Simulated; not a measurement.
# SnSrCa2S4, a composed functional: a self-consistent calculation at fixed positions

Program: an electronic-structure code (development build), plane waves with its own PAW datasets. The cell is a known structure type with other elements put in, at an estimated volume, with no exact symmetry. It was generated, and needn't be a real material.

## Input

Lengths are in Å, energies in eV and positions fractional. Keys for the starting density, mixing and convergence are left out.

```yaml
crystal:
  lattice:
    - [-3.67588019, 3.59491644, 4.47383971]
    - [3.65097605, -3.61874698, 4.47293713]
    - [3.57649434, 3.51936113, -4.49388081]
  atoms:
    - { symbol: Sn, position: [0.037827, 0.04008, 0.031431] }
    - { symbol: Sr, position: [0.488876, 0.488818, 0.963101] }
    - { symbol: Ca, position: [0.25851, 0.713474, 0.50744] }
    - { symbol: Ca, position: [0.779796, 0.281756, 0.513907] }
    - { symbol: S, position: [0.052736, 0.988729, 0.403055] }
    - { symbol: S, position: [0.887189, 0.295784, 0.930912] }
    - { symbol: S, position: [0.647277, 0.677226, 0.592059] }
    - { symbol: S, position: [0.389466, 0.982956, 0.016123] }
kpoints:
  mp_grid: { grid: [3, 3, 4], shift: [0.0, 0.5, 0.0] }
magnetization:
  spin_polarized: false
scf:
  occupations: { method: fermi_dirac }
  lower_state_search: "off"
hamiltonian:
  pseudopotentials: { kind: paw }
  xc: { exchange: { slater: 0.34, b88: 0.66 }, correlation: pbe }
basis:
  ecutwfc: 420
```

## Result

- Free energy: -16627.9381 eV per cell, -2078.4923 eV per atom (its zero depends on the PAW datasets)
- Energy extrapolated to zero smearing: -16627.8799 eV per cell
- Valence electrons: 68
- k-points at the start of the run: 19
- Spin: not polarised

Electrons near each atom are the smooth valence density's integral over a sphere (radii in Å: Sn 1.40, Sr 1.40, Ca 1.40, S 1.32). The spheres may overlap, only waves up to 11 Å⁻¹ are summed, and the values aren't ionic charges.

| Atom | Electrons |
|---|---|
| Sn 1 | 12.34 |
| Sr 2 | 7.91 |
| Ca 3 | 8.56 |
| Ca 4 | 8.51 |
| S 5 | 5.27 |
| S 6 | 5.43 |
| S 7 | 5.31 |
| S 8 | 5.33 |

Long-wave Fourier components of the smooth valence density, as its integral over the cell times exp(-iG·r), in electrons:

| h k l | d, Å | Re | Im |
|---|---|---|---|
| 1 0 -1 | 5.637 | 6.48 | 0.96 |
| 0 1 0 | 5.605 | 6.64 | -2.86 |
| 0 1 -1 | 5.583 | 8.79 | -1.81 |
| 1 0 0 | 5.552 | 6.44 | -0.99 |
| 1 -1 0 | 5.140 | 4.29 | 1.15 |
| 0 0 1 | 5.000 | 3.52 | 1.81 |
| 1 1 -1 | 4.473 | -3.60 | -3.25 |
| 1 -1 -1 | 3.613 | 18.1 | 1.15 |
| 1 -1 1 | 3.556 | 13.6 | -3.53 |
| 2 0 -1 | 3.375 | 26.0 | 6.97 |
| 0 2 -1 | 3.374 | 23.7 | 6.37 |
| 1 1 -2 | 3.347 | 24.8 | -13.2 |
| 1 1 0 | 3.321 | 25.2 | -13.5 |
| 2 -1 -1 | 3.064 | 2.40 | 6.57 |

This state isn't known to be the ground state.
